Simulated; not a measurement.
# SrIn3MgLi, HSE06: a self-consistent calculation at fixed positions

Program: an electronic-structure code (development build), plane waves with its own PAW datasets. The cell is a crystal's, with a point defect. It was generated, and needn't be a real material.

## Input

Lengths are in Å, energies in eV and positions fractional. Keys for the starting density, mixing and convergence are left out.

```yaml
crystal:
  lattice:
    - [0.049088, 4.882419, 0.013682]
    - [4.835383, 0.049088, 0.07341]
    - [2.343387, 2.44733, -6.271827]
  atoms:
    - { symbol: Sr, position: [0.029982, 0.045369, 0.981707] }
    - { symbol: In, position: [0.65152, 0.657536, 0.769395] }
    - { symbol: In, position: [0.416222, 0.375005, 0.226547] }
    - { symbol: In, position: [0.760475, 0.285, 0.444648] }
    - { symbol: Mg, position: [0.272368, 0.729365, 0.542988] }
    - { symbol: Li, position: [0.557431, 0.048102, 0.818286] }
kpoints:
  mp_grid: { grid: [2, 2, 2], shift: [0, 0, 0] }
magnetization:
  spin_polarized: false
scf:
  occupations: { method: fermi_dirac, width: 0.0134 }
hamiltonian:
  pseudopotentials: { kind: paw }
  xc: hse06
basis:
  ecutwfc: 420
```

## Result

The hybrid ran on the mesh above. Its free energy and density were then corrected to a 4×4×3 mesh, by adding the change that a PBE run showed between the two meshes.

- Free energy: -22479.7424 eV per cell, -3746.6237 eV per atom (its zero depends on the PAW datasets)
- Valence electrons: 62
- k-points at the start of the run: 8
- Spin: not polarised

Electrons near each atom are the smooth valence density's integral over a sphere (radii in Å: Sr 1.40, In 1.40, Mg 1.40, Li 1.40). The spheres may overlap, only waves up to 11 Å⁻¹ are summed, and the values aren't ionic charges.

| Atom | Electrons |
|---|---|
| Sr 1 | 8.02 |
| In 2 | 11.68 |
| In 3 | 11.54 |
| In 4 | 11.55 |
| Mg 5 | 8.84 |
| Li 6 | 3.57 |

Long-wave Fourier components of the smooth valence density, as its integral over the cell times exp(-iG·r), in electrons:

| h k l | d, Å | Re | Im |
|---|---|---|---|
| 0 0 1 | 6.313 | -7.20 | 1.90 |
| 1 0 0 | 4.561 | -10.7 | 4.51 |
| 0 1 0 | 4.561 | -7.24 | -2.78 |
| 1 0 1 | 4.545 | -4.02 | -1.09 |
| 0 1 1 | 4.468 | -11.4 | 3.79 |
| 1 1 1 | 3.470 | 3.40 | -6.21 |
| 1 -1 0 | 3.401 | 4.12 | -0.47 |
| 0 1 -1 | 3.223 | 23.0 | -4.96 |
| 1 0 -1 | 3.196 | 9.26 | -1.70 |
| 1 0 2 | 3.179 | 4.66 | -2.32 |
| 0 0 2 | 3.156 | 0.38 | 3.41 |
| 0 1 2 | 3.127 | 16.7 | 0.46 |
| 1 1 0 | 3.074 | 16.4 | -2.94 |
| 1 -1 1 | 3.017 | 16.1 | -0.63 |

This state isn't known to be the ground state.
